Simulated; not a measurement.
# PbVO3, HSE06: a self-consistent calculation at fixed positions

Program: an electronic-structure code (development build), plane waves with its own PAW datasets. The cell is strained, with displaced atoms. It was generated, and needn't be a real material.

## Input

Lengths are in Å, energies in eV and positions fractional. Keys for the starting density, mixing and convergence are left out.

```yaml
crystal:
  lattice:
    - [3.782185, -0.056018, 0.064843]
    - [-0.056018, 3.73971, 0.014803]
    - [0.079723, 0.0182, 4.707181]
  atoms:
    - { symbol: Pb, position: [0.004198, 0.99922, 0.001407] }
    - { symbol: V, position: [0.48982, 0.478758, 0.572142], spin: 2.0 }
    - { symbol: O, position: [0.519274, 0.488307, 0.218472] }
    - { symbol: O, position: [0.500794, 0.036852, 0.69976] }
    - { symbol: O, position: [0.009576, 0.515503, 0.72512] }
kpoints:
  mp_grid: { grid: [5, 5, 4], shift: [0, 0, 0] }
magnetization:
  spin_polarized: true
scf:
  occupations: { method: fermi_dirac, width: 0.0648 }
hamiltonian:
  pseudopotentials: { kind: paw }
  xc: hse06
basis:
  ecutwfc: 420
```

## Result

- Free energy: -16524.6243 eV per cell, -3304.9249 eV per atom (its zero depends on the PAW datasets)
- Energy extrapolated to zero smearing: -16524.6243 eV per cell
- Valence electrons: 45
- k-points at the start of the run: 51
- Spin: collinear
- Total spin moment of the cell: about 1.0 μB

Electrons near each atom are the smooth valence density's integral over a sphere (radii in Å: Pb 1.40, V 1.40, O 0.95). The spheres may overlap, only waves up to 11 Å⁻¹ are summed, and the values aren't ionic charges. The spin moments are the program's own, from other spheres that don't overlap.

| Atom | Electrons | Spin moment, μB |
|---|---|---|
| Pb 1 | 11.99 | 0.00 |
| V 2 | 13.64 | 0.72 |
| O 3 | 5.74 | -0.08 |
| O 4 | 5.82 | 0.02 |
| O 5 | 5.77 | 0.00 |

Long-wave Fourier components of the smooth valence density, as its integral over the cell times exp(-iG·r), in electrons:

| h k l | d, Å | Re | Im |
|---|---|---|---|
| 0 0 1 | 4.705 | -0.41 | 9.56 |
| 1 0 0 | 3.779 | -5.20 | -0.51 |
| 0 1 0 | 3.738 | -5.28 | -2.27 |
| 1 0 1 | 2.997 | 15.7 | 1.29 |
| 0 1 1 | 2.939 | 13.7 | 1.66 |
| 0 1 -1 | 2.915 | 12.2 | 0.69 |
| 1 0 -1 | 2.898 | 13.3 | -0.45 |
| 1 -1 0 | 2.699 | 9.97 | -2.67 |
| 1 1 0 | 2.619 | 9.67 | 2.78 |
| 1 -1 1 | 2.360 | 2.43 | -7.50 |
| 0 0 2 | 2.353 | -0.23 | -10.3 |
| 1 -1 -1 | 2.323 | 1.43 | 8.16 |
| 1 1 1 | 2.318 | -0.15 | -9.50 |
| 1 1 -1 | 2.260 | 3.98 | 5.93 |

This state isn't known to be the ground state. A hybrid can settle in a wrong state on a partly filled d or f shell, so these values are doubtful.
